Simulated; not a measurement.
# Ga2S4CdBe, r2SCAN: a self-consistent calculation at fixed positions

Program: an electronic-structure code (development build), plane waves with its own PAW datasets. The cell is a crystal's, with a point defect. It was generated, and needn't be a real material.

## Input

Lengths are in Å, energies in eV and positions fractional. Keys for the starting density, mixing and convergence are left out.

```yaml
crystal:
  lattice:
    - [0.05939, 5.001524, -0.041644]
    - [4.958103, 0.05939, -0.003188]
    - [2.51183, 2.57074, -4.970009]
  atoms:
    - { symbol: Ga, position: [0.757642, 0.245844, 0.498253] }
    - { symbol: S, position: [0.367824, 0.434435, 0.719721] }
    - { symbol: S, position: [0.560487, 0.068487, 0.285962] }
    - { symbol: S, position: [0.920691, 0.849479, 0.706324] }
    - { symbol: S, position: [0.166038, 0.630896, 0.283061] }
    - { symbol: Ga, position: [0.515002, 0.499002, 0.993843] }
    - { symbol: Cd, position: [0.00866, 0.998414, 0.990931] }
    - { symbol: Be, position: [0.997074, 0.48935, 0.043975] }
kpoints:
  mp_grid: { grid: [4, 4, 4], shift: [0.0, 0.5, 0.0] }
magnetization:
  spin_polarized: false
scf:
  occupations: { method: gaussian, width: 0.0372 }
  lower_state_search: "off"
hamiltonian:
  pseudopotentials: { kind: paw }
  xc: r2scan
basis:
  ecutwfc: 500
```

## Result

- Free energy: -19564.0727 eV per cell, -2445.5091 eV per atom (its zero depends on the PAW datasets)
- Energy extrapolated to zero smearing: -19564.0716 eV per cell
- Valence electrons: 72
- k-points at the start of the run: 32
- Spin: not polarised

Electrons near each atom are the smooth valence density's integral over a sphere (radii in Å: Ga 1.40, S 1.32, Cd 1.40, Be 1.31). The spheres may overlap, only waves up to 11 Å⁻¹ are summed, and the values aren't ionic charges.

| Atom | Electrons |
|---|---|
| Ga 1 | 12.61 |
| S 2 | 5.67 |
| S 3 | 5.55 |
| S 4 | 5.67 |
| S 5 | 5.58 |
| Ga 6 | 12.77 |
| Cd 7 | 19.31 |
| Be 8 | 2.33 |

Long-wave Fourier components of the smooth valence density, as its integral over the cell times exp(-iG·r), in electrons:

| h k l | d, Å | Re | Im |
|---|---|---|---|
| 0 0 1 | 4.947 | 14.1 | 0.78 |
| 1 0 1 | 4.492 | 5.44 | -7.48 |
| 0 1 1 | 4.434 | 3.61 | 8.44 |
| 1 0 0 | 4.433 | 6.35 | 7.76 |
| 0 1 0 | 4.430 | 4.40 | -7.70 |
| 1 1 1 | 3.563 | 13.1 | 0.03 |
| 1 -1 0 | 3.479 | 13.3 | -0.70 |
| 1 1 2 | 2.908 | 30.8 | -8.05 |
| 1 1 0 | 2.874 | 30.3 | 7.31 |
| 1 -1 1 | 2.860 | 30.7 | 8.03 |
| 1 -1 -1 | 2.832 | 29.4 | -12.5 |
| 1 0 2 | 2.774 | 5.52 | 10.1 |
| 0 1 2 | 2.747 | 4.82 | -8.59 |
| 0 1 -1 | 2.745 | 3.66 | 8.96 |

This state isn't known to be the ground state.
